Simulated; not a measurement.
# Sm3In3Mg3, PBE +U: a self-consistent calculation at fixed positions

Program: an electronic-structure code (development build), plane waves with its own PAW datasets. The cell matches entry 7222788 of the Crystallography Open Database, at 1.044 times its volume per atom.

## Input

Lengths are in Å, energies in eV and positions fractional. Keys for the starting density, mixing and convergence are left out.

```yaml
crystal:
  lattice:
    - [7.72430992, 0.0, 0.0]
    - [-3.86215496, 6.68944719, 0.0]
    - [0.0, 0.0, 4.77176271]
  atoms:
    - { symbol: Sm, position: [0.56823, 0.0, 0.0], spin: 5.0 }
    - { symbol: Sm, position: [0.43177, 0.43177, 0.0], spin: 5.0 }
    - { symbol: Sm, position: [0.0, 0.56823, 0.0], spin: 5.0 }
    - { symbol: In, position: [0.0, 0.0, 0.0] }
    - { symbol: Mg, position: [0.2428, 0.0, 0.5] }
    - { symbol: Mg, position: [0.7572, 0.7572, 0.5] }
    - { symbol: Mg, position: [0.0, 0.2428, 0.5] }
    - { symbol: In, position: [0.3333, 0.6667, 0.5] }
    - { symbol: In, position: [0.6667, 0.3333, 0.5] }
kpoints:
  mp_grid: { grid: [3, 3, 4], shift: [0.0, 0.0, 0.5] }
magnetization:
  spin_polarized: true
scf:
  occupations: { method: fermi_dirac }
hamiltonian:
  pseudopotentials: { kind: paw }
  xc: pbe
  hubbard:
    projectors: all-electron-ortho-atomic
    sites: [{ species: Sm, l: f, u_eff: 6.12 }]
basis:
  ecutwfc: 420
```

## Result

- Free energy: -47299.9124 eV per cell, -5255.5458 eV per atom (its zero depends on the PAW datasets)
- Energy extrapolated to zero smearing: -47299.8162 eV per cell
- Valence electrons: 117
- k-points at the start of the run: 18 (the crystal's symmetry wasn't imposed)
- Spin: collinear
- Total spin moment of the cell: about 19.1 μB

Electrons near each atom are the smooth valence density's integral over a sphere (radii in Å: Sm 1.40, In 1.40, Mg 1.40). The spheres may overlap, only waves up to 11 Å⁻¹ are summed, and the values aren't ionic charges. The spin moments are the program's own, from other spheres that don't overlap.

| Atom | Electrons | Spin moment, μB |
|---|---|---|
| Sm 1 | 13.84 | 5.98 |
| Sm 2 | 13.84 | 5.98 |
| Sm 3 | 13.84 | 5.98 |
| In 4 | 11.54 | -0.01 |
| Mg 5 | 8.91 | 0.00 |
| Mg 6 | 8.91 | 0.00 |
| Mg 7 | 8.91 | 0.00 |
| In 8 | 11.58 | 0.07 |
| In 9 | 11.58 | 0.07 |

Long-wave Fourier components of the smooth valence density, as its integral over the cell times exp(-iG·r), in electrons:

| h k l | d, Å | Re | Im |
|---|---|---|---|
| 1 0 0 | 6.689 | -1.38 | 0.00 |
| 1 -1 0 | 6.689 | -1.39 | 0.00 |
| 0 1 0 | 6.689 | -1.38 | 0.00 |
| 0 0 1 | 4.772 | 0.94 | 0.00 |
| 1 0 1 | 3.885 | 0.98 | 0.00 |
| 1 0 -1 | 3.885 | 0.98 | 0.00 |
| 1 -1 1 | 3.885 | 0.99 | 0.00 |
| 1 -1 -1 | 3.885 | 0.99 | 0.00 |
| 0 1 1 | 3.885 | 0.98 | 0.00 |
| 0 1 -1 | 3.885 | 0.98 | 0.00 |
| 2 -1 0 | 3.862 | 7.87 | -2.12 |
| 1 1 0 | 3.862 | 7.87 | 2.12 |
| 1 -2 0 | 3.862 | 7.87 | 2.12 |
| 2 0 0 | 3.345 | 15.0 | 0.00 |

This state isn't known to be the ground state. An open f shell has many self-consistent states, and a run often ends in a higher one.
